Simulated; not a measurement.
# SrMgO3, r2SCAN: a self-consistent calculation at fixed positions

Program: an electronic-structure code (development build), plane waves with its own PAW datasets. The cell is a known structure type with other elements put in, then strained and with its atoms displaced. It was generated, and needn't be a real material.

## Input

Lengths are in Å, energies in eV and positions fractional. Keys for the starting density, mixing and convergence are left out.

```yaml
crystal:
  lattice:
    - [3.720273, 0.032015, -0.091563]
    - [0.032015, 4.133152, -0.008357]
    - [-0.091563, -0.008357, 3.950445]
  atoms:
    - { symbol: Sr, position: [0.002958, 0.994137, 0.014591] }
    - { symbol: Mg, position: [0.513005, 0.508627, 0.528944] }
    - { symbol: O, position: [0.519134, 0.476545, 0.017146] }
    - { symbol: O, position: [0.006392, 0.511128, 0.498511] }
    - { symbol: O, position: [0.495558, 0.031807, 0.515522] }
kpoints:
  mp_grid: { grid: [5, 4, 5], shift: [0.5, 0.0, 0.0] }
magnetization:
  spin_polarized: false
scf:
  occupations: { method: gaussian, width: 0.0127 }
  lower_state_search: "off"
hamiltonian:
  pseudopotentials: { kind: paw }
  xc: r2scan
basis:
  ecutwfc: 500
```

## Result

- Free energy: -7189.0955 eV per cell, -1437.8191 eV per atom (its zero depends on the PAW datasets)
- Energy extrapolated to zero smearing: -7189.0951 eV per cell
- Valence electrons: 38
- k-points at the start of the run: 51
- Spin: not polarised

Electrons near each atom are the smooth valence density's integral over a sphere (radii in Å: Sr 1.40, Mg 1.40, O 0.95). The spheres may overlap, only waves up to 11 Å⁻¹ are summed, and the values aren't ionic charges.

| Atom | Electrons |
|---|---|
| Sr 1 | 8.01 |
| Mg 2 | 10.65 |
| O 3 | 5.57 |
| O 4 | 5.60 |
| O 5 | 5.58 |

Long-wave Fourier components of the smooth valence density, as its integral over the cell times exp(-iG·r), in electrons:

| h k l | d, Å | Re | Im |
|---|---|---|---|
| 0 1 0 | 4.133 | -7.00 | -0.79 |
| 0 0 1 | 3.947 | -6.94 | 0.78 |
| 1 0 0 | 3.717 | -7.01 | 0.79 |
| 0 1 -1 | 2.859 | 7.09 | 0.46 |
| 0 1 1 | 2.849 | 7.00 | -1.03 |
| 1 1 0 | 2.786 | 6.93 | 0.47 |
| 1 0 -1 | 2.773 | 6.84 | 1.80 |
| 1 -1 0 | 2.741 | 6.72 | -2.64 |
| 1 0 1 | 2.644 | 6.37 | -1.42 |
| 1 1 -1 | 2.318 | 7.56 | -0.16 |
| 1 -1 -1 | 2.287 | 7.33 | -0.19 |
| 1 1 1 | 2.236 | 7.36 | 0.17 |
| 1 -1 1 | 2.218 | 6.94 | 0.18 |
| 0 2 0 | 2.066 | 17.3 | -1.21 |

This state isn't known to be the ground state.
